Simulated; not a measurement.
# La2S2F2, a composed functional: a self-consistent calculation at fixed positions

Program: an electronic-structure code (development build), plane waves with its own PAW datasets. The cell is a known structure type with other elements put in, at an estimated volume, with no exact symmetry. It was generated, and needn't be a real material.

## Input

Lengths are in Å, energies in eV and positions fractional. Keys for the starting density, mixing and convergence are left out.

```yaml
crystal:
  lattice:
    - [4.12062806, 0.00444532, -0.0442183]
    - [0.00444532, 3.97866501, -0.06368374]
    - [-0.0765881, -0.11030486, 7.22652271]
  atoms:
    - { symbol: La, position: [0.228591, 0.229172, 0.239372] }
    - { symbol: La, position: [0.747867, 0.739613, 0.774099] }
    - { symbol: S, position: [0.260601, 0.255373, 0.661591] }
    - { symbol: S, position: [0.758902, 0.737872, 0.335034] }
    - { symbol: F, position: [0.738888, 0.256553, 0.998578] }
    - { symbol: F, position: [0.241383, 0.764102, 0.001145] }
kpoints:
  mp_grid: { grid: [5, 5, 3], shift: [0.5, 0.0, 0.0] }
magnetization:
  spin_polarized: false
scf:
  occupations: { method: fermi_dirac, width: 0.0494 }
  lower_state_search: "off"
hamiltonian:
  pseudopotentials: { kind: paw }
  xc: { exchange: { pbe: 0.6, rpw86: 0.4 }, correlation: pbe }
basis:
  ecutwfc: 420
```

## Result

- Free energy: -15996.4310 eV per cell, -2666.0718 eV per atom (its zero depends on the PAW datasets)
- Energy extrapolated to zero smearing: -15996.4310 eV per cell
- Valence electrons: 48
- k-points at the start of the run: 38
- Spin: not polarised

Electrons near each atom are the smooth valence density's integral over a sphere (radii in Å: La 1.40, S 1.32, F 0.96). The spheres may overlap, only waves up to 11 Å⁻¹ are summed, and the values aren't ionic charges.

| Atom | Electrons |
|---|---|
| La 1 | 8.11 |
| La 2 | 8.09 |
| S 3 | 5.40 |
| S 4 | 5.41 |
| F 5 | 6.70 |
| F 6 | 6.71 |

Long-wave Fourier components of the smooth valence density, as its integral over the cell times exp(-iG·r), in electrons:

| h k l | d, Å | Re | Im |
|---|---|---|---|
| 0 0 1 | 7.223 | 9.87 | -0.13 |
| 1 0 0 | 4.120 | 0.60 | 0.04 |
| 0 1 0 | 3.977 | 0.24 | 0.00 |
| 1 0 -1 | 3.612 | 4.31 | 1.67 |
| 0 0 2 | 3.611 | -1.55 | 0.82 |
| 1 0 1 | 3.546 | -4.28 | -0.65 |
| 0 1 -1 | 3.531 | 4.51 | 1.36 |
| 0 1 1 | 3.439 | -3.42 | -0.39 |
| 1 1 0 | 2.864 | -1.48 | -1.07 |
| 1 -1 0 | 2.859 | 1.66 | -1.95 |
| 1 0 -2 | 2.745 | 5.16 | -0.18 |
| 0 1 -2 | 2.716 | 5.31 | 0.21 |
| 1 1 -1 | 2.697 | 12.7 | -0.22 |
| 1 0 2 | 2.688 | -5.87 | 0.17 |

This state isn't known to be the ground state.
